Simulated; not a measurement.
# O7Re2Bi2, r2SCAN +U: a self-consistent calculation at fixed positions

Program: an electronic-structure code (development build), plane waves with its own PAW datasets. The cell is a crystal's, with a point defect. It was generated, and needn't be a real material.

## Input

Lengths are in Å, energies in eV and positions fractional. Keys for the starting density, mixing and convergence are left out.

```yaml
crystal:
  lattice:
    - [3.861283, -0.012681, 0.013567]
    - [1.955274, -7.493389, 0.017275]
    - [-0.019556, 0.007786, -5.540649]
  atoms:
    - { symbol: O, position: [0.754342, 0.363642, 0.010914] }
    - { symbol: O, position: [0.759795, 0.380376, 0.491649] }
    - { symbol: O, position: [0.235503, 0.606327, 0.00298] }
    - { symbol: Re, position: [0.057679, 0.828117, 0.757355] }
    - { symbol: Re, position: [0.940355, 0.163173, 0.262669] }
    - { symbol: Bi, position: [0.342525, 0.39861, 0.759532] }
    - { symbol: Bi, position: [0.705951, 0.620267, 0.261603] }
    - { symbol: O, position: [0.552793, 0.834482, 0.741164] }
    - { symbol: O, position: [0.388536, 0.207633, 0.248141] }
    - { symbol: O, position: [0.990621, 0.989245, 0.990295] }
    - { symbol: O, position: [0.012877, 0.992938, 0.502802] }
kpoints:
  mp_grid: { grid: [5, 3, 3], shift: [0.5, 0.5, 0.0] }
magnetization:
  spin_polarized: false
scf:
  occupations: { method: fermi_dirac, width: 0.0159 }
  lower_state_search: "off"
hamiltonian:
  pseudopotentials: { kind: paw }
  xc: r2scan
  hubbard:
    projectors: all-electron-ortho-atomic
    sites: [{ species: Re, l: d, u: 3.61, j: 0.67 }]
basis:
  ecutwfc: 500
```

## Result

- Free energy: -50551.2230 eV per cell, -4595.5657 eV per atom (its zero depends on the PAW datasets)
- Energy extrapolated to zero smearing: -50551.2206 eV per cell
- Valence electrons: 102
- k-points at the start of the run: 23
- Spin: not polarised

Electrons near each atom are the smooth valence density's integral over a sphere (radii in Å: O 0.95, Re 1.40, Bi 1.40). The spheres may overlap, only waves up to 11 Å⁻¹ are summed, and the values aren't ionic charges.

| Atom | Electrons |
|---|---|
| O 1 | 5.77 |
| O 2 | 5.75 |
| O 3 | 5.76 |
| Re 4 | 14.52 |
| Re 5 | 14.27 |
| Bi 6 | 12.93 |
| Bi 7 | 12.61 |
| O 8 | 5.76 |
| O 9 | 5.76 |
| O 10 | 5.84 |
| O 11 | 5.83 |

Eigenvalues of the Hubbard occupation matrices (for one spin):

- Re 4 5d: 0.35 0.42 0.51 0.61 0.65
- Re 5 5d: 0.34 0.38 0.44 0.53 0.76

Long-wave Fourier components of the smooth valence density, as its integral over the cell times exp(-iG·r), in electrons:

| h k l | d, Å | Re | Im |
|---|---|---|---|
| 0 1 0 | 7.487 | -3.59 | -3.12 |
| 0 0 1 | 5.540 | 4.68 | -0.21 |
| 0 1 -1 | 4.460 | 11.3 | 2.05 |
| 0 1 1 | 4.448 | -19.3 | 3.77 |
| 1 1 0 | 3.745 | 21.8 | -1.36 |
| 0 2 0 | 3.744 | -2.67 | 7.10 |
| 1 0 0 | 3.733 | 12.8 | 4.44 |
| 1 1 -1 | 3.114 | 23.8 | 3.74 |
| 0 2 -1 | 3.106 | 36.3 | -5.64 |
| 1 0 -1 | 3.105 | -16.5 | -2.71 |
| 0 2 1 | 3.098 | -35.5 | 0.62 |
| 1 1 1 | 3.092 | -17.4 | 9.81 |
| 1 0 1 | 3.087 | 16.6 | -7.88 |
| 1 2 0 | 3.064 | 7.76 | -4.35 |

This state isn't known to be the ground state.
